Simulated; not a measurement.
# RhAuBaB2, a composed functional: a self-consistent calculation at fixed positions

Program: an electronic-structure code (development build), plane waves with its own PAW datasets. The cell is a crystal's, with a point defect. It was generated, and needn't be a real material.

## Input

Lengths are in Å, energies in eV and positions fractional. Keys for the starting density, mixing and convergence are left out.

```yaml
crystal:
  lattice:
    - [0.071816, 4.06317, 0.030013]
    - [4.030254, 0.071816, -0.000211]
    - [2.051337, 2.02437, -5.943053]
  atoms:
    - { symbol: Rh, position: [0.757651, 0.239755, 0.501147] }
    - { symbol: Au, position: [0.26592, 0.746671, 0.525338] }
    - { symbol: Ba, position: [0.982745, 0.005501, 0.971035] }
    - { symbol: B, position: [0.301945, 0.313688, 0.397101] }
    - { symbol: B, position: [0.673531, 0.649384, 0.635074] }
kpoints:
  mp_grid: { grid: [5, 5, 3], shift: [0.5, 0.5, 0.0] }
magnetization:
  spin_polarized: false
scf:
  occupations: { method: methfessel_paxton, width: 0.0367 }
  lower_state_search: "off"
hamiltonian:
  pseudopotentials: { kind: paw }
  xc: { exchange: r2scan, correlation: pbe }
basis:
  ecutwfc: 500
```

## Result

- Free energy: -25853.1610 eV per cell, -5170.6322 eV per atom (its zero depends on the PAW datasets)
- Energy extrapolated to zero smearing: -25853.1610 eV per cell
- Valence electrons: 52
- k-points at the start of the run: 38
- Spin: not polarised

Electrons near each atom are the smooth valence density's integral over a sphere (radii in Å: Rh 1.40, Au 1.40, Ba 1.40, B 1.15). The spheres may overlap, only waves up to 11 Å⁻¹ are summed, and the values aren't ionic charges.

| Atom | Electrons |
|---|---|
| Rh 1 | 16.62 |
| Au 2 | 18.34 |
| Ba 3 | 7.36 |
| B 4 | 2.90 |
| B 5 | 2.99 |

Long-wave Fourier components of the smooth valence density, as its integral over the cell times exp(-iG·r), in electrons:

| h k l | d, Å | Re | Im |
|---|---|---|---|
| 0 0 1 | 5.957 | -27.9 | 4.44 |
| 1 0 0 | 3.861 | 2.63 | -0.72 |
| 1 0 1 | 3.827 | 6.27 | 2.17 |
| 0 1 1 | 3.817 | 1.27 | -0.39 |
| 0 1 0 | 3.816 | 3.50 | 0.85 |
| 0 0 2 | 2.979 | 24.6 | -2.64 |
| 1 1 1 | 2.912 | -15.8 | 3.72 |
| 1 0 -1 | 2.860 | 4.22 | 1.08 |
| 0 1 2 | 2.829 | 8.59 | 1.20 |
| 0 1 -1 | 2.828 | 6.44 | -0.88 |
| 1 0 2 | 2.819 | 0.92 | 1.12 |
| 1 -1 0 | 2.811 | -15.6 | 2.82 |
| 1 1 0 | 2.627 | 21.1 | -0.72 |
| 1 1 2 | 2.606 | 19.4 | -2.88 |

This state isn't known to be the ground state.
